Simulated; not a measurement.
# Pd3Se8P2, PBE: a self-consistent calculation at fixed positions

Program: an electronic-structure code (development build), plane waves with its own PAW datasets. The cell is a known structure type with other elements put in, then strained and with its atoms displaced. It was generated, and needn't be a real material.

## Input

Lengths are in Å, energies in eV and positions fractional. Keys for the starting density, mixing and convergence are left out.

```yaml
crystal:
  lattice:
    - [7.04233, 0.037626, 0.003592]
    - [-3.48858, 6.082669, 0.034427]
    - [0.003804, 0.044293, 7.449284]
  atoms:
    - { symbol: Pd, position: [0.505798, 0.997355, 0.993415] }
    - { symbol: Pd, position: [0.006866, 0.502061, 0.003193] }
    - { symbol: Pd, position: [0.492379, 0.489553, 6.4e-05] }
    - { symbol: Se, position: [0.171064, 0.822172, 0.178774] }
    - { symbol: Se, position: [0.175324, 0.342135, 0.183246] }
    - { symbol: Se, position: [0.649335, 0.824256, 0.179526] }
    - { symbol: Se, position: [0.82297, 0.172373, 0.814424] }
    - { symbol: Se, position: [0.355537, 0.17736, 0.823361] }
    - { symbol: Se, position: [0.827276, 0.65631, 0.821914] }
    - { symbol: P, position: [0.328848, 0.666538, 0.30206] }
    - { symbol: P, position: [0.663343, 0.337073, 0.698856] }
    - { symbol: Se, position: [0.336091, 0.671587, 0.57806] }
    - { symbol: Se, position: [0.672818, 0.336121, 0.416096] }
kpoints:
  mp_grid: { grid: [3, 3, 3], shift: [0.0, 0.0, 0.0] }
magnetization:
  spin_polarized: false
scf:
  occupations: { method: fermi_dirac }
  lower_state_search: "off"
hamiltonian:
  pseudopotentials: { kind: paw }
  xc: pbe
basis:
  ecutwfc: 420
```

## Result

- Free energy: -66183.5341 eV per cell, -5091.0411 eV per atom (its zero depends on the PAW datasets)
- Energy extrapolated to zero smearing: -66183.5306 eV per cell
- Valence electrons: 192
- k-points at the start of the run: 14
- Spin: not polarised

Electrons near each atom are the smooth valence density's integral over a sphere (radii in Å: Pd 1.40, Se 1.40, P 1.39). The spheres may overlap, only waves up to 11 Å⁻¹ are summed, and the values aren't ionic charges.

| Atom | Electrons |
|---|---|
| Pd 1 | 17.61 |
| Pd 2 | 17.54 |
| Pd 3 | 17.58 |
| Se 4 | 15.36 |
| Se 5 | 15.32 |
| Se 6 | 15.30 |
| Se 7 | 15.32 |
| Se 8 | 15.45 |
| Se 9 | 15.28 |
| P 10 | 5.62 |
| P 11 | 5.59 |
| Se 12 | 15.15 |
| Se 13 | 15.09 |

Long-wave Fourier components of the smooth valence density, as its integral over the cell times exp(-iG·r), in electrons:

| h k l | d, Å | Re | Im |
|---|---|---|---|
| 0 0 1 | 7.449 | 58.7 | -0.19 |
| 1 0 0 | 6.128 | -25.0 | -0.15 |
| 0 1 0 | 6.101 | -24.3 | -0.11 |
| 1 -1 0 | 6.071 | -24.6 | 0.65 |
| 1 0 1 | 4.748 | -17.0 | -2.58 |
| 0 1 1 | 4.748 | 18.5 | 1.24 |
| 1 -1 -1 | 4.718 | -14.4 | 0.34 |
| 1 0 -1 | 4.716 | 18.6 | 0.56 |
| 1 -1 1 | 4.694 | 19.3 | -1.03 |
| 0 1 -1 | 4.693 | -15.1 | -2.11 |
| 0 0 2 | 3.724 | 2.58 | 1.17 |
| 1 1 0 | 3.538 | -8.04 | 2.71 |
| 2 -1 0 | 3.521 | -7.86 | -1.46 |
| 1 -2 0 | 3.506 | -8.07 | 3.13 |

This state isn't known to be the ground state.
